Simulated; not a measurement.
# KO2, PBE: a self-consistent calculation at fixed positions

Program: an electronic-structure code (development build), plane waves with its own PAW datasets. The cell is a known structure type with other elements put in, at an estimated volume. It was generated, and needn't be a real material.

## Input

Lengths are in Å, energies in eV and positions fractional. Keys for the starting density, mixing and convergence are left out.

```yaml
crystal:
  lattice:
    - [0.0, 2.831572, 2.831572]
    - [2.831572, 0.0, 2.831572]
    - [2.831572, 2.831572, 0.0]
  atoms:
    - { symbol: K, position: [0.0, 0.0, 0.0] }
    - { symbol: O, position: [0.25, 0.25, 0.25] }
    - { symbol: O, position: [0.75, 0.75, 0.75] }
kpoints:
  mp_grid: { grid: [6, 6, 6], shift: [0.0, 0.0, 0.0] }
magnetization:
  spin_polarized: false
scf:
  occupations: { method: fermi_dirac }
  lower_state_search: "off"
hamiltonian:
  pseudopotentials: { kind: paw }
  xc: pbe
basis:
  ecutwfc: 420
```

## Result

- Free energy: -2665.1640 eV per cell, -888.3880 eV per atom (its zero depends on the PAW datasets)
- Energy extrapolated to zero smearing: -2665.0524 eV per cell
- Valence electrons: 21
- k-points at the start of the run: 16
- Spin: not polarised

Electrons near each atom are the smooth valence density's integral over a sphere (radii in Å: K 1.40, O 0.95). The spheres may overlap, only waves up to 11 Å⁻¹ are summed, and the values aren't ionic charges.

| Atom | Electrons |
|---|---|
| K 1 | 8.10 |
| O 2 | 5.23 |
| O 3 | 5.23 |

Long-wave Fourier components of the smooth valence density, as its integral over the cell times exp(-iG·r), in electrons:

| h k l | d, Å | Re | Im |
|---|---|---|---|
| 1 1 1 | 3.270 | 5.49 | 0.00 |
| 0 0 1 | 3.270 | 5.49 | 0.00 |
| 0 1 0 | 3.270 | 5.49 | 0.00 |
| 1 0 0 | 3.270 | 5.49 | 0.00 |
| 0 1 1 | 2.832 | -3.47 | 0.00 |
| 1 0 1 | 2.832 | -3.47 | 0.00 |
| 1 1 0 | 2.832 | -3.47 | 0.00 |
| 0 1 -1 | 2.002 | 8.73 | 0.00 |
| 1 0 -1 | 2.002 | 8.73 | 0.00 |
| 1 1 2 | 2.002 | 8.73 | 0.00 |
| 1 2 1 | 2.002 | 8.73 | 0.00 |
| 1 -1 0 | 2.002 | 8.73 | 0.00 |
| 2 1 1 | 2.002 | 8.73 | 0.00 |
| 1 2 2 | 1.708 | 2.07 | 0.00 |

This state isn't known to be the ground state.
